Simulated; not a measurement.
# KRh2PF, LDA: a self-consistent calculation at fixed positions

Program: an electronic-structure code (development build), plane waves with its own PAW datasets. The cell is a crystal's, with a point defect. It was generated, and needn't be a real material.

## Input

Lengths are in Å, energies in eV and positions fractional. Keys for the starting density, mixing and convergence are left out.

```yaml
crystal:
  lattice:
    - [0.013017, 3.801395, 0.039115]
    - [3.667497, 0.013017, -0.009773]
    - [1.856595, 1.841817, -6.261988]
  atoms:
    - { symbol: K, position: [0.000347, 0.005183, 0.001019] }
    - { symbol: Rh, position: [0.762163, 0.257943, 0.492136] }
    - { symbol: Rh, position: [0.247157, 0.758681, 0.491145] }
    - { symbol: P, position: [0.362095, 0.372321, 0.279425] }
    - { symbol: F, position: [0.641275, 0.64385, 0.720612] }
kpoints:
  mp_grid: { grid: [5, 5, 3], shift: [0.0, 0.5, 0.5] }
magnetization:
  spin_polarized: false
scf:
  occupations: { method: fermi_dirac }
  lower_state_search: "off"
hamiltonian:
  pseudopotentials: { kind: paw }
  xc: lda
basis:
  ecutwfc: 420
```

## Result

- Free energy: -15573.4231 eV per cell, -3114.6846 eV per atom (its zero depends on the PAW datasets)
- Energy extrapolated to zero smearing: -15573.3656 eV per cell
- Valence electrons: 55
- k-points at the start of the run: 38
- Spin: not polarised

Electrons near each atom are the smooth valence density's integral over a sphere (radii in Å: K 1.40, Rh 1.40, P 1.39, F 0.96). The spheres may overlap, only waves up to 11 Å⁻¹ are summed, and the values aren't ionic charges.

| Atom | Electrons |
|---|---|
| K 1 | 7.86 |
| Rh 2 | 16.46 |
| Rh 3 | 16.53 |
| P 4 | 5.10 |
| F 5 | 6.62 |

Long-wave Fourier components of the smooth valence density, as its integral over the cell times exp(-iG·r), in electrons:

| h k l | d, Å | Re | Im |
|---|---|---|---|
| 0 0 1 | 6.276 | -24.6 | 0.87 |
| 1 0 0 | 3.659 | 1.67 | 2.66 |
| 1 0 1 | 3.617 | -0.79 | -2.69 |
| 0 1 1 | 3.525 | 0.51 | -2.71 |
| 0 1 0 | 3.515 | 0.49 | 2.72 |
| 0 0 2 | 3.138 | 20.2 | 1.25 |
| 1 0 -1 | 2.843 | 9.75 | 1.91 |
| 1 0 2 | 2.785 | 11.5 | -1.93 |
| 0 1 2 | 2.765 | 10.2 | -2.29 |
| 0 1 -1 | 2.751 | 10.2 | 1.56 |
| 1 1 1 | 2.648 | -8.22 | 0.07 |
| 1 -1 0 | 2.630 | -8.17 | -0.13 |
| 1 1 0 | 2.449 | 20.4 | -5.32 |
| 1 -1 -1 | 2.441 | 20.5 | -4.20 |

This state isn't known to be the ground state.
